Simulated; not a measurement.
# Mg2Cu2S10K2, r2SCAN: a self-consistent calculation at fixed positions

Program: an electronic-structure code (development build), plane waves with its own PAW datasets. The cell is a known structure type with other elements put in, at an estimated volume. It was generated, and needn't be a real material.

## Input

Lengths are in Å, energies in eV and positions fractional. Keys for the starting density, mixing and convergence are left out.

```yaml
crystal:
  lattice:
    - [5.94556, 0.0, 0.0]
    - [0.0, 7.032112, 0.0]
    - [-1.843307, 0.0, 8.376873]
  atoms:
    - { symbol: Mg, position: [0.5, 0.0, 0.5] }
    - { symbol: Mg, position: [0.5, 0.5, 0.5] }
    - { symbol: Cu, position: [0.1188, 0.25, 0.6075] }
    - { symbol: Cu, position: [0.8812, 0.75, 0.3925] }
    - { symbol: S, position: [0.72847, 0.25, 0.63669] }
    - { symbol: S, position: [0.27153, 0.75, 0.36331] }
    - { symbol: S, position: [0.7201, 0.25, 0.89906] }
    - { symbol: S, position: [0.2799, 0.75, 0.10094] }
    - { symbol: S, position: [0.0389, 0.75, 0.66621] }
    - { symbol: S, position: [0.9611, 0.25, 0.33379] }
    - { symbol: S, position: [0.31551, 0.98614, 0.71983] }
    - { symbol: S, position: [0.68449, 0.48614, 0.28017] }
    - { symbol: S, position: [0.68449, 0.01386, 0.28017] }
    - { symbol: S, position: [0.31551, 0.51386, 0.71983] }
    - { symbol: K, position: [0.2612, 0.25, 0.0455] }
    - { symbol: K, position: [0.7388, 0.75, 0.9545] }
kpoints:
  mp_grid: { grid: [3, 3, 2], shift: [0.0, 0.0, 0.5] }
magnetization:
  spin_polarized: false
scf:
  occupations: { method: fermi_dirac }
  lower_state_search: "off"
hamiltonian:
  pseudopotentials: { kind: paw }
  xc: r2scan
basis:
  ecutwfc: 500
```

## Result

- Free energy: -29267.0220 eV per cell, -1829.1889 eV per atom (its zero depends on the PAW datasets)
- Energy extrapolated to zero smearing: -29267.0165 eV per cell
- Valence electrons: 136
- k-points at the start of the run: 6
- Spin: not polarised

Electrons near each atom are the smooth valence density's integral over a sphere (radii in Å: Mg 1.40, Cu 1.40, S 1.32, K 1.40). The spheres may overlap, only waves up to 11 Å⁻¹ are summed, and the values aren't ionic charges.

| Atom | Electrons |
|---|---|
| Mg 1 | 9.31 |
| Mg 2 | 9.31 |
| Cu 3 | 18.73 |
| Cu 4 | 18.73 |
| S 5 | 5.45 |
| S 6 | 5.45 |
| S 7 | 5.17 |
| S 8 | 5.17 |
| S 9 | 5.24 |
| S 10 | 5.24 |
| S 11 | 5.31 |
| S 12 | 5.31 |
| S 13 | 5.31 |
| S 14 | 5.31 |
| K 15 | 7.83 |
| K 16 | 7.83 |

Long-wave Fourier components of the smooth valence density, as its integral over the cell times exp(-iG·r), in electrons:

| h k l | d, Å | Re | Im |
|---|---|---|---|
| 0 0 1 | 8.377 | -39.1 | 0.00 |
| 1 0 0 | 5.807 | 5.54 | 0.00 |
| 0 1 1 | 5.386 | 20.8 | 0.00 |
| 0 1 -1 | 5.386 | -20.8 | 0.00 |
| 1 0 -1 | 5.340 | -24.1 | 0.00 |
| 1 1 0 | 4.478 | -16.1 | 0.00 |
| 1 -1 0 | 4.478 | 16.1 | 0.00 |
| 1 0 1 | 4.354 | 9.09 | 0.00 |
| 1 1 -1 | 4.253 | -2.65 | 0.00 |
| 1 -1 -1 | 4.253 | 2.65 | 0.00 |
| 0 0 2 | 4.188 | 17.2 | 0.00 |
| 1 0 -2 | 3.807 | 24.4 | 0.00 |
| 1 1 1 | 3.702 | 13.3 | 0.00 |
| 1 -1 1 | 3.702 | -13.3 | 0.00 |

This state isn't known to be the ground state.
